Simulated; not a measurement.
# Cr8Hf4, LDA: a self-consistent calculation at fixed positions

Program: an electronic-structure code (development build), plane waves with its own PAW datasets. The cell is a known structure type with other elements put in, at an estimated volume. It was generated, and needn't be a real material.

## Input

Lengths are in Å, energies in eV and positions fractional. Keys for the starting density, mixing and convergence are left out.

```yaml
crystal:
  lattice:
    - [3.62055613, 3.62055613, 7.24111227]
    - [7.24111227, 3.62055613, 3.62055613]
    - [3.62055613, 7.24111227, 3.62055613]
  atoms:
    - { symbol: Cr, position: [0.3125, 0.3125, 0.3125] }
    - { symbol: Cr, position: [0.8125, 0.8125, 0.8125] }
    - { symbol: Cr, position: [0.0625, 0.5625, 0.0625] }
    - { symbol: Cr, position: [0.5625, 0.0625, 0.5625] }
    - { symbol: Cr, position: [0.0625, 0.5625, 0.5625] }
    - { symbol: Cr, position: [0.5625, 0.0625, 0.0625] }
    - { symbol: Cr, position: [0.0625, 0.0625, 0.5625] }
    - { symbol: Cr, position: [0.5625, 0.5625, 0.0625] }
    - { symbol: Hf, position: [0.0, 0.0, 0.0] }
    - { symbol: Hf, position: [0.5, 0.5, 0.5] }
    - { symbol: Hf, position: [0.125, 0.125, 0.125] }
    - { symbol: Hf, position: [0.625, 0.625, 0.625] }
kpoints:
  mp_grid: { grid: [4, 4, 4], shift: [0.0, 0.0, 0.0] }
magnetization:
  spin_polarized: false
scf:
  occupations: { method: fermi_dirac }
hamiltonian:
  pseudopotentials: { kind: paw }
  xc: lda
basis:
  ecutwfc: 420
```

## Result

- Free energy: -88491.5857 eV per cell, -7374.2988 eV per atom (its zero depends on the PAW datasets)
- Energy extrapolated to zero smearing: -88491.4626 eV per cell
- Valence electrons: 216
- k-points at the start of the run: 13
- Spin: not polarised

Electrons near each atom are the smooth valence density's integral over a sphere (radii in Å: Cr 1.40, Hf 1.40). The spheres may overlap, only waves up to 11 Å⁻¹ are summed, and the values aren't ionic charges.

| Atom | Electrons |
|---|---|
| Cr 1 | 13.62 |
| Cr 2 | 13.62 |
| Cr 3 | 13.62 |
| Cr 4 | 13.62 |
| Cr 5 | 13.62 |
| Cr 6 | 13.62 |
| Cr 7 | 13.62 |
| Cr 8 | 13.62 |
| Hf 9 | 24.02 |
| Hf 10 | 24.02 |
| Hf 11 | 24.02 |
| Hf 12 | 24.02 |

Long-wave Fourier components of the smooth valence density, as its integral over the cell times exp(-iG·r), in electrons:

| h k l | d, Å | Re | Im |
|---|---|---|---|
| 0 1 1 | 4.181 | 9.70 | -9.70 |
| 1 0 1 | 4.181 | 9.70 | -9.70 |
| 1 1 0 | 4.181 | 9.70 | -9.70 |
| 2 2 2 | 4.181 | 9.71 | 9.71 |
| 1 0 -1 | 2.560 | 61.8 | 0.00 |
| 0 1 -1 | 2.560 | 61.8 | 0.00 |
| 1 -1 0 | 2.560 | 61.8 | 0.00 |
| 3 2 3 | 2.560 | 61.8 | 0.00 |
| 3 3 2 | 2.560 | 61.8 | 0.00 |
| 2 3 3 | 2.560 | 61.8 | 0.00 |
| 0 0 2 | 2.183 | 47.0 | -47.0 |
| 2 0 0 | 2.183 | 47.0 | -47.0 |
| 0 2 0 | 2.183 | 47.0 | -47.0 |
| 1 2 3 | 2.183 | 47.0 | 47.0 |

This state isn't known to be the ground state.
